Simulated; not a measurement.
# Ca2Cs2C2O6, PBE: a self-consistent calculation at fixed positions

Program: an electronic-structure code (development build), plane waves with its own PAW datasets. The cell is a known structure type with other elements put in, at an estimated volume. It was generated, and needn't be a real material.

## Input

Lengths are in Å, energies in eV and positions fractional. Keys for the starting density, mixing and convergence are left out.

```yaml
crystal:
  lattice:
    - [5.414455, 0.0, 0.0]
    - [-2.707227, 4.689057, 0.0]
    - [0.0, 0.0, 13.095521]
  atoms:
    - { symbol: Ca, position: [0.3333, 0.6667, 0.305] }
    - { symbol: Ca, position: [0.6666, 0.3333, 0.805] }
    - { symbol: Cs, position: [0.3333, 0.6667, 0.0] }
    - { symbol: Cs, position: [0.6666, 0.3333, 0.5] }
    - { symbol: C, position: [0.0, 0.0, 0.422] }
    - { symbol: C, position: [0.0, 0.0, 0.922] }
    - { symbol: O, position: [0.137, 0.863, 0.425] }
    - { symbol: O, position: [0.274, 0.137, 0.925] }
    - { symbol: O, position: [0.137, 0.274, 0.425] }
    - { symbol: O, position: [0.863, 0.137, 0.925] }
    - { symbol: O, position: [0.726, 0.863, 0.425] }
    - { symbol: O, position: [0.863, 0.726, 0.925] }
kpoints:
  mp_grid: { grid: [4, 4, 2], shift: [0.0, 0.0, 0.5] }
magnetization:
  spin_polarized: false
scf:
  occupations: { method: gaussian, width: 0.0304 }
  lower_state_search: "off"
hamiltonian:
  pseudopotentials: { kind: paw }
  xc: pbe
total_charge: 1
basis:
  ecutwfc: 420
```

## Result

- Free energy: -18889.9808 eV per cell, -1574.1651 eV per atom (its zero depends on the PAW datasets)
- Energy extrapolated to zero smearing: -18889.9808 eV per cell
- Valence electrons: 81
- k-points at the start of the run: 10
- Spin: not polarised

Electrons near each atom are the smooth valence density's integral over a sphere (radii in Å: Ca 1.40, Cs 1.40, C 1.06, O 0.95). The spheres may overlap, only waves up to 11 Å⁻¹ are summed, and the values aren't ionic charges.

| Atom | Electrons |
|---|---|
| Ca 1 | 8.27 |
| Ca 2 | 8.27 |
| Cs 3 | 6.72 |
| Cs 4 | 6.72 |
| C 5 | 5.97 |
| C 6 | 5.97 |
| O 7 | 5.94 |
| O 8 | 5.94 |
| O 9 | 5.94 |
| O 10 | 5.94 |
| O 11 | 5.94 |
| O 12 | 5.94 |

Long-wave Fourier components of the smooth valence density, as its integral over the cell times exp(-iG·r), in electrons:

| h k l | d, Å | Re | Im |
|---|---|---|---|
| 0 0 2 | 6.548 | 25.6 | 44.3 |
| 0 1 0 | 4.689 | 5.39 | 0.00 |
| 1 0 0 | 4.689 | 5.38 | 0.00 |
| 1 -1 0 | 4.689 | 5.38 | 0.00 |
| 0 1 1 | 4.415 | 14.1 | -0.21 |
| 0 1 -1 | 4.415 | -14.1 | -0.21 |
| 1 0 1 | 4.415 | -14.1 | 0.21 |
| 1 0 -1 | 4.415 | 14.1 | 0.21 |
| 1 -1 1 | 4.415 | 14.1 | -0.21 |
| 1 -1 -1 | 4.415 | -14.1 | -0.21 |
| 0 1 2 | 3.812 | 10.1 | 9.44 |
| 0 1 -2 | 3.812 | 10.1 | -9.44 |
| 1 0 2 | 3.812 | 10.1 | 9.44 |
| 1 0 -2 | 3.812 | 10.1 | -9.44 |

This state isn't known to be the ground state.
